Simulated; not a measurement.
# AsSbZn4N6, r2SCAN: a self-consistent calculation at fixed positions

Program: an electronic-structure code (development build), plane waves with its own PAW datasets. The cell is a crystal's, with a point defect. It was generated, and needn't be a real material.

## Input

Lengths are in Å, energies in eV and positions fractional. Keys for the starting density, mixing and convergence are left out.

```yaml
crystal:
  lattice:
    - [4.911371, 2.86012, -0.153802]
    - [4.926541, -2.886392, -0.068715]
    - [0.108146, 0.071618, -4.788138]
  atoms:
    - { symbol: As, position: [0.378072, 0.624565, 0.006064] }
    - { symbol: Sb, position: [0.6519, 0.351484, 0.486711] }
    - { symbol: Zn, position: [0.016931, 0.347223, 0.082554] }
    - { symbol: Zn, position: [0.041544, 0.650257, 0.58129] }
    - { symbol: Zn, position: [0.650017, 0.969228, 0.064066] }
    - { symbol: Zn, position: [0.326065, 0.99373, 0.584358] }
    - { symbol: "N", position: [0.338185, 0.69254, 0.617789] }
    - { symbol: "N", position: [0.726997, 0.310061, 0.14712] }
    - { symbol: "N", position: [0.911955, 0.397138, 0.573953] }
    - { symbol: "N", position: [0.090312, 0.605306, 0.111655] }
    - { symbol: "N", position: [0.594464, 0.09027, 0.572141] }
    - { symbol: "N", position: [0.351574, 0.949882, 0.141011] }
kpoints:
  mp_grid: { grid: [4, 4, 4], shift: [0.0, 0.0, 0.5] }
magnetization:
  spin_polarized: false
scf:
  occupations: { method: cold, width: 0.0104 }
  lower_state_search: "off"
hamiltonian:
  pseudopotentials: { kind: paw }
  xc: r2scan
total_charge: -1
basis:
  ecutwfc: 500
```

## Result

- Free energy: -26951.0821 eV per cell, -2245.9235 eV per atom (its zero depends on the PAW datasets)
- Energy extrapolated to zero smearing: -26951.0821 eV per cell
- Valence electrons: 109
- k-points at the start of the run: 32
- Spin: not polarised

Electrons near each atom are the smooth valence density's integral over a sphere (radii in Å: As 1.40, Sb 1.40, Zn 1.40, N 1.02). The spheres may overlap, only waves up to 11 Å⁻¹ are summed, and the values aren't ionic charges.

| Atom | Electrons |
|---|---|
| As 1 | 15.38 |
| Sb 2 | 15.78 |
| Zn 3 | 12.60 |
| Zn 4 | 11.93 |
| Zn 5 | 11.76 |
| Zn 6 | 12.49 |
| N 7 | 5.43 |
| N 8 | 5.55 |
| N 9 | 5.31 |
| N 10 | 5.22 |
| N 11 | 5.28 |
| N 12 | 5.07 |

Long-wave Fourier components of the smooth valence density, as its integral over the cell times exp(-iG·r), in electrons:

| h k l | d, Å | Re | Im |
|---|---|---|---|
| 0 1 0 | 4.973 | -9.77 | 0.56 |
| 1 0 0 | 4.946 | -8.22 | -4.00 |
| 1 1 0 | 4.915 | 4.31 | -2.95 |
| 0 0 1 | 4.783 | -1.06 | -3.25 |
| 1 0 1 | 3.525 | 6.51 | -3.91 |
| 1 1 1 | 3.508 | -5.28 | 0.74 |
| 0 1 -1 | 3.453 | 6.53 | 4.39 |
| 0 1 1 | 3.442 | -9.37 | 6.74 |
| 1 0 -1 | 3.358 | -8.66 | -2.38 |
| 1 1 -1 | 3.353 | -1.93 | -0.78 |
| 1 -1 0 | 2.872 | -38.4 | 2.98 |
| 1 2 0 | 2.854 | -32.6 | -1.27 |
| 2 1 0 | 2.838 | -27.7 | 1.64 |
| 2 1 1 | 2.501 | -3.78 | -22.5 |

This state isn't known to be the ground state.
